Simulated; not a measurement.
# Cr4As4, HSE06: a self-consistent calculation at fixed positions

Program: an electronic-structure code (development build), plane waves with its own PAW datasets. The cell is strained, with displaced atoms. It was generated, and needn't be a real material.

## Input

Lengths are in Å, energies in eV and positions fractional. Keys for the starting density, mixing and convergence are left out.

```yaml
crystal:
  lattice:
    - [6.306736, -0.031325, -0.089214]
    - [-0.028903, 5.751957, 0.034894]
    - [-0.049984, 0.021188, 3.546987]
  atoms:
    - { symbol: Cr, position: [0.188937, 0.003481, 0.21479] }
    - { symbol: Cr, position: [0.824784, 0.005302, 0.741989] }
    - { symbol: Cr, position: [0.699482, 0.490817, 0.763338] }
    - { symbol: Cr, position: [0.308399, 0.516825, 0.284917] }
    - { symbol: As, position: [0.566456, 0.204053, 0.318529] }
    - { symbol: As, position: [0.436998, 0.807458, 0.761226] }
    - { symbol: As, position: [0.077377, 0.291436, 0.75039] }
    - { symbol: As, position: [0.915862, 0.693125, 0.264405] }
kpoints:
  mp_grid: { grid: [2, 2, 4], shift: [0, 0, 0] }
magnetization:
  spin_polarized: false
scf:
  occupations: { method: gaussian, width: 0.0213 }
hamiltonian:
  pseudopotentials: { kind: paw }
  xc: hse06
basis:
  ecutwfc: 420
```

## Result

The hybrid ran on the mesh above. Its free energy and density were then corrected to a 3×3×5 mesh, by adding the change that a PBE run showed between the two meshes.

- Free energy: -32931.0037 eV per cell, -4116.3755 eV per atom (its zero depends on the PAW datasets)
- Valence electrons: 116
- k-points at the start of the run: 12
- Spin: not polarised

Electrons near each atom are the smooth valence density's integral over a sphere (radii in Å: Cr 1.40, As 1.40). The spheres may overlap, only waves up to 11 Å⁻¹ are summed, and the values aren't ionic charges.

| Atom | Electrons |
|---|---|
| Cr 1 | 13.44 |
| Cr 2 | 13.50 |
| Cr 3 | 13.47 |
| Cr 4 | 13.37 |
| As 5 | 14.25 |
| As 6 | 14.21 |
| As 7 | 14.35 |
| As 8 | 14.25 |

Long-wave Fourier components of the smooth valence density, as the integral over the cell of the density times exp(-iG·r), in electrons:

| h k l | d, Å | Re | Im |
|---|---|---|---|
| 1 0 0 | 6.305 | 0.77 | 0.53 |
| 0 1 0 | 5.751 | 0.48 | -0.79 |
| 1 -1 0 | 4.270 | 3.72 | -0.69 |
| 1 1 0 | 4.229 | 3.19 | -2.45 |
| 0 0 1 | 3.546 | -4.46 | 1.51 |
| 2 0 0 | 3.152 | -2.47 | 2.00 |
| 1 0 -1 | 3.128 | 20.9 | -2.76 |
| 1 0 1 | 3.054 | -13.6 | -1.64 |
| 0 1 1 | 3.034 | 4.88 | 5.40 |
| 0 1 -1 | 3.002 | -0.34 | 1.70 |
| 0 2 0 | 2.876 | 4.53 | -2.32 |
| 2 -1 0 | 2.776 | 32.3 | 0.49 |
| 1 -1 -1 | 2.766 | 33.3 | -0.45 |
| 2 1 0 | 2.753 | -25.7 | -0.77 |

This state isn't known to be the ground state. Spin polarisation was switched off, and a magnetic state may lie much lower.
